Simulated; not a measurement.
# Pd4Sb8, revPBE: a self-consistent calculation at fixed positions

Program: an electronic-structure code (development build), plane waves with its own PAW datasets. The cell matches entry 9012347 of the Crystallography Open Database, at 1.013 times its volume per atom.

## Input

Lengths are in Å, energies in eV and positions fractional. Keys for the starting density, mixing and convergence are left out.

```yaml
crystal:
  lattice:
    - [6.49260643, 0.0, 0.0]
    - [0.0, 6.49260643, 0.0]
    - [0.0, 0.0, 6.49260643]
  atoms:
    - { symbol: Pd, position: [0.0, 0.0, 0.0] }
    - { symbol: Pd, position: [0.5, 0.0, 0.5] }
    - { symbol: Pd, position: [0.5, 0.5, 0.0] }
    - { symbol: Pd, position: [0.0, 0.5, 0.5] }
    - { symbol: Sb, position: [0.3733, 0.3733, 0.3733] }
    - { symbol: Sb, position: [0.1267, 0.6267, 0.8733] }
    - { symbol: Sb, position: [0.8733, 0.1267, 0.6267] }
    - { symbol: Sb, position: [0.6267, 0.8733, 0.1267] }
    - { symbol: Sb, position: [0.6267, 0.6267, 0.6267] }
    - { symbol: Sb, position: [0.8733, 0.3733, 0.1267] }
    - { symbol: Sb, position: [0.1267, 0.8733, 0.3733] }
    - { symbol: Sb, position: [0.3733, 0.1267, 0.8733] }
kpoints:
  mp_grid: { grid: [3, 3, 3], shift: [0.5, 0.5, 0.5] }
magnetization:
  spin_polarized: false
scf:
  occupations: { method: fermi_dirac }
  lower_state_search: "off"
hamiltonian:
  pseudopotentials: { kind: paw }
  xc: revpbe
basis:
  ecutwfc: 420
```

## Result

- Free energy: -79842.5933 eV per cell, -6653.5494 eV per atom (its zero depends on the PAW datasets)
- Energy extrapolated to zero smearing: -79842.5380 eV per cell
- Valence electrons: 192
- k-points at the start of the run: 4
- Spin: not polarised

Electrons near each atom are the smooth valence density's integral over a sphere (radii in Å: Pd 1.40, Sb 1.40). The spheres may overlap, only waves up to 11 Å⁻¹ are summed, and the values aren't ionic charges.

| Atom | Electrons |
|---|---|
| Pd 1 | 17.50 |
| Pd 2 | 17.50 |
| Pd 3 | 17.50 |
| Pd 4 | 17.50 |
| Sb 5 | 13.11 |
| Sb 6 | 13.11 |
| Sb 7 | 13.11 |
| Sb 8 | 13.11 |
| Sb 9 | 13.11 |
| Sb 10 | 13.11 |
| Sb 11 | 13.11 |
| Sb 12 | 13.11 |

Long-wave Fourier components of the smooth valence density, as its integral over the cell times exp(-iG·r), in electrons:

| h k l | d, Å | Re | Im |
|---|---|---|---|
| 1 1 1 | 3.748 | 25.5 | 0.00 |
| 1 1 -1 | 3.748 | 25.5 | 0.00 |
| 1 -1 1 | 3.748 | 25.5 | 0.00 |
| 1 -1 -1 | 3.748 | 25.5 | 0.00 |
| 0 0 2 | 3.246 | 47.9 | 0.00 |
| 0 2 0 | 3.246 | 47.9 | 0.00 |
| 2 0 0 | 3.246 | 47.9 | 0.00 |
| 0 2 1 | 2.904 | 49.1 | 0.00 |
| 0 2 -1 | 2.904 | -49.1 | 0.00 |
| 1 0 2 | 2.904 | 49.1 | 0.00 |
| 1 0 -2 | 2.904 | -49.1 | 0.00 |
| 2 1 0 | 2.904 | 49.1 | 0.00 |
| 2 -1 0 | 2.904 | -49.1 | 0.00 |
| 1 1 2 | 2.651 | -31.7 | 0.00 |

This state isn't known to be the ground state.
